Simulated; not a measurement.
# CaMg2Sb2, r2SCAN: a self-consistent calculation at fixed positions

Program: an electronic-structure code (development build), plane waves with its own PAW datasets. The cell matches entry 7221200 of the Crystallography Open Database, at 1.028 times its volume per atom.

## Input

Lengths are in Å, energies in eV and positions fractional. Keys for the starting density, mixing and convergence are left out.

```yaml
crystal:
  lattice:
    - [4.70254874, 0.0, 0.0]
    - [-2.35127437, 4.0725283, 0.0]
    - [0.0, 0.0, 7.64921018]
  atoms:
    - { symbol: Ca, position: [0.0, 0.0, 0.0] }
    - { symbol: Mg, position: [0.3333, 0.6667, 0.6315] }
    - { symbol: Mg, position: [0.6667, 0.3333, 0.3685] }
    - { symbol: Sb, position: [0.3333, 0.6667, 0.246] }
    - { symbol: Sb, position: [0.6667, 0.3333, 0.754] }
kpoints:
  mp_grid: { grid: [5, 5, 3], shift: [0.0, 0.0, 0.0] }
magnetization:
  spin_polarized: false
scf:
  occupations: { method: fermi_dirac }
  lower_state_search: "off"
hamiltonian:
  pseudopotentials: { kind: paw }
  xc: r2scan
basis:
  ecutwfc: 500
```

## Result

- Free energy: -18677.1601 eV per cell, -3735.4320 eV per atom (its zero depends on the PAW datasets)
- Energy extrapolated to zero smearing: -18677.1600 eV per cell
- Valence electrons: 60
- k-points at the start of the run: 24
- Spin: not polarised

Electrons near each atom are the smooth valence density's integral over a sphere (radii in Å: Ca 1.40, Mg 1.40, Sb 1.40). The spheres may overlap, only waves up to 11 Å⁻¹ are summed, and the values aren't ionic charges.

| Atom | Electrons |
|---|---|
| Ca 1 | 8.32 |
| Mg 2 | 8.84 |
| Mg 3 | 8.84 |
| Sb 4 | 13.29 |
| Sb 5 | 13.29 |

Long-wave Fourier components of the smooth valence density, as its integral over the cell times exp(-iG·r), in electrons:

| h k l | d, Å | Re | Im |
|---|---|---|---|
| 0 0 1 | 7.649 | -3.02 | 0.00 |
| 0 1 0 | 4.072 | -12.2 | 0.00 |
| 1 0 0 | 4.072 | -12.2 | 0.00 |
| 1 -1 0 | 4.072 | -12.2 | 0.00 |
| 0 0 2 | 3.825 | -16.0 | 0.00 |
| 0 1 1 | 3.595 | 19.4 | 0.00 |
| 0 1 -1 | 3.595 | 3.09 | 0.00 |
| 1 0 1 | 3.595 | 3.09 | 0.00 |
| 1 0 -1 | 3.595 | 19.4 | 0.00 |
| 1 -1 1 | 3.595 | 19.4 | 0.00 |
| 1 -1 -1 | 3.595 | 3.10 | 0.00 |
| 0 1 2 | 2.788 | 26.6 | 0.00 |
| 0 1 -2 | 2.788 | 1.60 | 0.00 |
| 1 0 2 | 2.788 | 1.60 | 0.00 |

This state isn't known to be the ground state.
